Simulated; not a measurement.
# Pd4Mg2Al, PBE: a self-consistent calculation at fixed positions

Program: an electronic-structure code (development build), plane waves with its own PAW datasets. The cell is a crystal's, with a point defect. It was generated, and needn't be a real material.

## Input

Lengths are in Å, energies in eV and positions fractional. Keys for the starting density, mixing and convergence are left out.

```yaml
crystal:
  lattice:
    - [-0.039945, 3.45756, -0.019603]
    - [3.471105, -0.039945, 0.01449]
    - [1.680608, 1.75612, -8.402047]
  atoms:
    - { symbol: Pd, position: [0.993975, 0.025214, 0.985962] }
    - { symbol: Mg, position: [0.178937, 0.200039, 0.645073] }
    - { symbol: Mg, position: [0.802612, 0.804441, 0.376743] }
    - { symbol: Pd, position: [0.609298, 0.100904, 0.828087] }
    - { symbol: Pd, position: [0.081452, 0.581801, 0.819888] }
    - { symbol: Pd, position: [0.410897, 0.93203, 0.17182] }
    - { symbol: Al, position: [0.48646, 0.516757, 0.004534] }
kpoints:
  mp_grid: { grid: [5, 5, 2], shift: [0.0, 0.0, 0.5] }
magnetization:
  spin_polarized: false
scf:
  occupations: { method: cold, width: 0.0144 }
  lower_state_search: "off"
hamiltonian:
  pseudopotentials: { kind: paw }
  xc: pbe
basis:
  ecutwfc: 420
```

## Result

- Free energy: -32265.0761 eV per cell, -4609.2966 eV per atom (its zero depends on the PAW datasets)
- Energy extrapolated to zero smearing: -32265.0761 eV per cell
- Valence electrons: 95
- k-points at the start of the run: 25
- Spin: not polarised

Electrons near each atom are the smooth valence density's integral over a sphere (radii in Å: Pd 1.40, Mg 1.40, Al 1.40). The spheres may overlap, only waves up to 11 Å⁻¹ are summed, and the values aren't ionic charges.

| Atom | Electrons |
|---|---|
| Pd 1 | 19.36 |
| Mg 2 | 9.96 |
| Mg 3 | 9.06 |
| Pd 4 | 19.04 |
| Pd 5 | 18.86 |
| Pd 6 | 18.05 |
| Al 7 | 4.01 |

Long-wave Fourier components of the smooth valence density, as its integral over the cell times exp(-iG·r), in electrons:

| h k l | d, Å | Re | Im |
|---|---|---|---|
| 0 0 1 | 8.399 | 30.1 | 17.6 |
| 0 0 2 | 4.199 | -11.6 | 13.6 |
| 0 1 0 | 3.404 | 27.4 | 2.03 |
| 1 0 1 | 3.393 | 5.88 | 10.4 |
| 0 1 1 | 3.393 | 30.5 | -11.0 |
| 1 0 0 | 3.378 | 7.99 | -4.24 |
| 0 1 -1 | 2.961 | -2.36 | 8.13 |
| 1 0 2 | 2.956 | -5.63 | 14.9 |
| 0 1 2 | 2.939 | -1.88 | -8.78 |
| 1 0 -1 | 2.927 | 0.02 | -13.8 |
| 0 0 3 | 2.800 | -10.4 | -2.27 |
| 1 -1 0 | 2.478 | -6.56 | 2.09 |
| 0 1 -2 | 2.424 | 12.2 | 3.55 |
| 1 0 3 | 2.423 | 26.7 | 2.62 |

This state isn't known to be the ground state.
